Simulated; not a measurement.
# IAs4O6KPt, r2SCAN: a self-consistent calculation at fixed positions

Program: an electronic-structure code (development build), plane waves with its own PAW datasets. The cell is a crystal's, with a point defect. It was generated, and needn't be a real material.

## Input

Lengths are in Å, energies in eV and positions fractional. Keys for the starting density, mixing and convergence are left out.

```yaml
crystal:
  lattice:
    - [2.603252, 4.587503, 0.056376]
    - [-2.756077, 4.675736, 0.020337]
    - [0.062621, 0.076957, 9.386038]
  atoms:
    - { symbol: I, position: [0.003483, 0.996328, 0.005802] }
    - { symbol: As, position: [0.319439, 0.346649, 0.200483] }
    - { symbol: As, position: [0.702876, 0.63289, 0.215032] }
    - { symbol: As, position: [0.348166, 0.317487, 0.768922] }
    - { symbol: As, position: [0.682978, 0.665158, 0.799947] }
    - { symbol: O, position: [0.493188, 0.479479, 0.327062] }
    - { symbol: O, position: [0.48373, 0.013131, 0.313834] }
    - { symbol: O, position: [0.017657, 0.483119, 0.354686] }
    - { symbol: O, position: [0.017401, 0.50376, 0.66772] }
    - { symbol: O, position: [0.549591, 0.987817, 0.670435] }
    - { symbol: O, position: [0.517147, 0.476893, 0.700716] }
    - { symbol: K, position: [0.979245, 0.03944, 0.480768] }
    - { symbol: Pt, position: [0.285363, 0.160268, 0.991869] }
kpoints:
  mp_grid: { grid: [4, 4, 2], shift: [0.5, 0.5, 0.5] }
magnetization:
  spin_polarized: false
scf:
  occupations: { method: fermi_dirac }
  lower_state_search: "off"
hamiltonian:
  pseudopotentials: { kind: paw }
  xc: r2scan
basis:
  ecutwfc: 500
```

## Result

- Free energy: -44470.9400 eV per cell, -3420.8415 eV per atom (its zero depends on the PAW datasets)
- Energy extrapolated to zero smearing: -44470.9384 eV per cell
- Valence electrons: 140
- k-points at the start of the run: 16
- Spin: not polarised

Electrons near each atom are the smooth valence density's integral over a sphere (radii in Å: I 1.40, As 1.40, O 0.95, K 1.40, Pt 1.40). The spheres may overlap, only waves up to 11 Å⁻¹ are summed, and the values aren't ionic charges.

| Atom | Electrons |
|---|---|
| I 1 | 15.76 |
| As 2 | 14.80 |
| As 3 | 14.13 |
| As 4 | 15.85 |
| As 5 | 14.25 |
| O 6 | 5.65 |
| O 7 | 5.63 |
| O 8 | 5.60 |
| O 9 | 5.70 |
| O 10 | 5.71 |
| O 11 | 5.89 |
| K 12 | 7.80 |
| Pt 13 | 17.86 |

Long-wave Fourier components of the smooth valence density, as its integral over the cell times exp(-iG·r), in electrons:

| h k l | d, Å | Re | Im |
|---|---|---|---|
| 0 0 1 | 9.384 | 22.1 | 0.02 |
| 0 1 0 | 4.705 | -9.27 | -17.2 |
| 0 0 2 | 4.692 | -26.1 | 1.18 |
| 1 1 0 | 4.629 | -29.8 | -1.93 |
| 1 0 0 | 4.572 | -14.2 | -11.4 |
| 0 1 -1 | 4.212 | 13.2 | -10.1 |
| 0 1 1 | 4.200 | 12.4 | -6.45 |
| 1 1 1 | 4.180 | -8.48 | -8.37 |
| 1 0 1 | 4.143 | -0.18 | -17.2 |
| 1 1 -1 | 4.124 | -4.17 | -3.71 |
| 1 0 -1 | 4.078 | 3.08 | -8.97 |
| 0 1 -2 | 3.328 | 48.3 | -9.37 |
| 1 1 2 | 3.324 | 32.9 | -6.26 |
| 0 1 2 | 3.316 | 44.1 | -6.66 |

This state isn't known to be the ground state.
